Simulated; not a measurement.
# Ge4Fe4, PBE: a self-consistent calculation at fixed positions

Program: an electronic-structure code (development build), plane waves with its own PAW datasets. The cell is strained, with displaced atoms. It was generated, and needn't be a real material.

## Input

Lengths are in Å, energies in eV and positions fractional. Keys for the starting density, mixing and convergence are left out.

```yaml
crystal:
  lattice:
    - [4.592635, 0.002024, -0.006931]
    - [0.002024, 4.682037, -0.041498]
    - [-0.006931, -0.041498, 4.581928]
  atoms:
    - { symbol: Ge, position: [0.804893, 0.830053, 0.827798] }
    - { symbol: Ge, position: [0.68094, 0.155164, 0.303006] }
    - { symbol: Ge, position: [0.33618, 0.658744, 0.150208] }
    - { symbol: Ge, position: [0.141727, 0.318132, 0.636767] }
    - { symbol: Fe, position: [0.125118, 0.147805, 0.138314] }
    - { symbol: Fe, position: [0.367336, 0.862708, 0.636402] }
    - { symbol: Fe, position: [0.644704, 0.366091, 0.881778] }
    - { symbol: Fe, position: [0.854418, 0.606791, 0.371447] }
kpoints:
  mp_grid: { grid: [4, 4, 4], shift: [0.0, 0.0, 0.5] }
magnetization:
  spin_polarized: false
scf:
  occupations: { method: fermi_dirac }
  lower_state_search: "off"
hamiltonian:
  pseudopotentials: { kind: paw }
  xc: pbe
basis:
  ecutwfc: 420
```

## Result

- Free energy: -35101.5045 eV per cell, -4387.6881 eV per atom (its zero depends on the PAW datasets)
- Energy extrapolated to zero smearing: -35101.3758 eV per cell
- Valence electrons: 120
- k-points at the start of the run: 32
- Spin: not polarised

Electrons near each atom are the smooth valence density's integral over a sphere (radii in Å: Ge 1.40, Fe 1.40). The spheres may overlap, only waves up to 11 Å⁻¹ are summed, and the values aren't ionic charges.

| Atom | Electrons |
|---|---|
| Ge 1 | 13.50 |
| Ge 2 | 13.67 |
| Ge 3 | 13.38 |
| Ge 4 | 13.42 |
| Fe 5 | 16.27 |
| Fe 6 | 16.15 |
| Fe 7 | 16.31 |
| Fe 8 | 16.27 |

Long-wave Fourier components of the smooth valence density, as its integral over the cell times exp(-iG·r), in electrons:

| h k l | d, Å | Re | Im |
|---|---|---|---|
| 0 1 0 | 4.681 | -1.79 | -2.55 |
| 1 0 0 | 4.593 | 0.78 | 4.34 |
| 0 0 1 | 4.581 | 1.38 | -2.09 |
| 0 1 -1 | 3.304 | 4.85 | -8.22 |
| 1 1 0 | 3.280 | -1.07 | -13.6 |
| 1 -1 0 | 3.277 | -2.05 | -0.49 |
| 1 0 -1 | 3.248 | -3.86 | 9.15 |
| 0 1 1 | 3.245 | -4.64 | -4.13 |
| 1 0 1 | 3.239 | -4.04 | -4.61 |
| 1 1 -1 | 2.686 | 18.1 | 10.5 |
| 1 -1 1 | 2.679 | 15.3 | 5.12 |
| 1 -1 -1 | 2.652 | 13.5 | -4.92 |
| 1 1 1 | 2.648 | 21.6 | -3.15 |
| 0 2 0 | 2.341 | -19.3 | -1.51 |

This state isn't known to be the ground state.
